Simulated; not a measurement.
# Tl3AsS3, r2SCAN: a self-consistent calculation at fixed positions

Program: an electronic-structure code (development build), plane waves with its own PAW datasets. The cell is strained, with displaced atoms. It was generated, and needn't be a real material.

## Input

Lengths are in Å, energies in eV and positions fractional. Keys for the starting density, mixing and convergence are left out.

```yaml
crystal:
  lattice:
    - [6.01682, 0.005269, -0.025302]
    - [-1.640264, 5.621121, 0.005159]
    - [-1.669788, -2.119283, 5.273512]
  atoms:
    - { symbol: Tl, position: [0.000753, 0.993421, 0.598493] }
    - { symbol: Tl, position: [0.624123, 0.99104, 0.990889] }
    - { symbol: Tl, position: [0.013885, 0.615463, 0.01277] }
    - { symbol: As, position: [0.452502, 0.453694, 0.434085] }
    - { symbol: S, position: [0.411434, 0.445193, 0.057406] }
    - { symbol: S, position: [0.065076, 0.43095, 0.433552] }
    - { symbol: S, position: [0.436389, 0.059962, 0.425873] }
kpoints:
  mp_grid: { grid: [4, 4, 4], shift: [0.5, 0.0, 0.0] }
magnetization:
  spin_polarized: false
scf:
  occupations: { method: fermi_dirac }
  lower_state_search: "off"
hamiltonian:
  pseudopotentials: { kind: paw }
  xc: r2scan
basis:
  ecutwfc: 500
```

## Result

- Free energy: -41960.3434 eV per cell, -5994.3348 eV per atom (its zero depends on the PAW datasets)
- Energy extrapolated to zero smearing: -41960.3432 eV per cell
- Valence electrons: 72
- k-points at the start of the run: 32
- Spin: not polarised

Electrons near each atom are the smooth valence density's integral over a sphere (radii in Å: Tl 1.40, As 1.40, S 1.32). The spheres may overlap, only waves up to 11 Å⁻¹ are summed, and the values aren't ionic charges.

| Atom | Electrons |
|---|---|
| Tl 1 | 11.19 |
| Tl 2 | 11.17 |
| Tl 3 | 11.22 |
| As 4 | 14.26 |
| S 5 | 5.41 |
| S 6 | 5.31 |
| S 7 | 5.32 |

Long-wave Fourier components of the smooth valence density, as its integral over the cell times exp(-iG·r), in electrons:

| h k l | d, Å | Re | Im |
|---|---|---|---|
| 1 0 0 | 5.324 | -3.00 | -3.54 |
| 0 0 1 | 5.266 | -3.69 | -4.97 |
| 0 1 0 | 5.216 | -3.74 | -1.03 |
| 1 0 -1 | 4.787 | 6.36 | -0.41 |
| 1 -1 0 | 4.746 | 6.01 | 2.15 |
| 0 1 -1 | 4.681 | 4.69 | -1.12 |
| 1 -1 -1 | 3.537 | -20.9 | 0.52 |
| 1 1 -1 | 3.517 | -21.7 | 4.71 |
| 1 -1 1 | 3.514 | -21.3 | 3.15 |
| 1 0 1 | 3.178 | -0.38 | 16.2 |
| 1 1 0 | 3.168 | 1.26 | 18.2 |
| 0 1 1 | 3.162 | -0.06 | 18.6 |
| 2 0 -1 | 2.866 | -11.5 | -8.71 |
| 2 -1 0 | 2.856 | -10.1 | -10.3 |

This state isn't known to be the ground state.
